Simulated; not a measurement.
# Fe2Co4S8, LDA: a self-consistent calculation at fixed positions

Program: an electronic-structure code (development build), plane waves with its own PAW datasets. The cell is a known structure type with other elements put in, at an estimated volume. It was generated, and needn't be a real material.

## Input

Lengths are in Å, energies in eV and positions fractional. Keys for the starting density, mixing and convergence are left out.

```yaml
crystal:
  lattice:
    - [0.0, 4.99498959, 4.99498959]
    - [4.99498959, 0.0, 4.99498959]
    - [4.99498959, 4.99498959, 0.0]
  atoms:
    - { symbol: Fe, position: [0.125, 0.125, 0.125] }
    - { symbol: Fe, position: [0.875, 0.875, 0.875] }
    - { symbol: Co, position: [0.5, 0.5, 0.5] }
    - { symbol: Co, position: [0.0, 0.5, 0.5] }
    - { symbol: Co, position: [0.5, 0.5, 0.0] }
    - { symbol: Co, position: [0.5, 0.0, 0.5] }
    - { symbol: S, position: [0.25954, 0.25954, 0.25954] }
    - { symbol: S, position: [0.27862, 0.74046, 0.74046] }
    - { symbol: S, position: [0.25954, 0.25954, 0.72138] }
    - { symbol: S, position: [0.74046, 0.27862, 0.74046] }
    - { symbol: S, position: [0.72138, 0.25954, 0.25954] }
    - { symbol: S, position: [0.74046, 0.74046, 0.74046] }
    - { symbol: S, position: [0.25954, 0.72138, 0.25954] }
    - { symbol: S, position: [0.74046, 0.74046, 0.27862] }
kpoints:
  mp_grid: { grid: [3, 3, 3], shift: [0.0, 0.0, 0.0] }
magnetization:
  spin_polarized: false
scf:
  occupations: { method: fermi_dirac }
  lower_state_search: "off"
hamiltonian:
  pseudopotentials: { kind: paw }
  xc: lda
basis:
  ecutwfc: 420
```

## Result

- Free energy: -36049.4948 eV per cell, -2574.9639 eV per atom (its zero depends on the PAW datasets)
- Energy extrapolated to zero smearing: -36049.2064 eV per cell
- Valence electrons: 148
- k-points at the start of the run: 4
- Spin: not polarised

Electrons near each atom are the smooth valence density's integral over a sphere (radii in Å: Fe 1.40, Co 1.39, S 1.32). The spheres may overlap, only waves up to 11 Å⁻¹ are summed, and the values aren't ionic charges.

| Atom | Electrons |
|---|---|
| Fe 1 | 15.60 |
| Fe 2 | 15.60 |
| Co 3 | 16.70 |
| Co 4 | 16.70 |
| Co 5 | 16.70 |
| Co 6 | 16.70 |
| S 7 | 5.24 |
| S 8 | 5.24 |
| S 9 | 5.24 |
| S 10 | 5.24 |
| S 11 | 5.24 |
| S 12 | 5.24 |
| S 13 | 5.24 |
| S 14 | 5.24 |

Long-wave Fourier components of the smooth valence density, as its integral over the cell times exp(-iG·r), in electrons:

| h k l | d, Å | Re | Im |
|---|---|---|---|
| 0 0 1 | 5.768 | -14.0 | 0.00 |
| 0 1 0 | 5.768 | -14.0 | 0.00 |
| 1 0 0 | 5.768 | -14.0 | 0.00 |
| 1 1 1 | 5.768 | 14.0 | 0.00 |
| 0 1 -1 | 3.532 | 25.0 | 0.00 |
| 1 0 -1 | 3.532 | 25.0 | 0.00 |
| 1 1 2 | 3.532 | -25.0 | 0.00 |
| 1 -1 0 | 3.532 | 25.0 | 0.00 |
| 1 2 1 | 3.532 | -25.0 | 0.00 |
| 2 1 1 | 3.532 | -25.0 | 0.00 |
| 0 1 2 | 3.012 | -40.7 | 0.00 |
| 0 2 1 | 3.012 | -40.7 | 0.00 |
| 1 0 2 | 3.012 | -40.7 | 0.00 |
| 1 1 -1 | 3.012 | 40.7 | 0.00 |

This state isn't known to be the ground state.
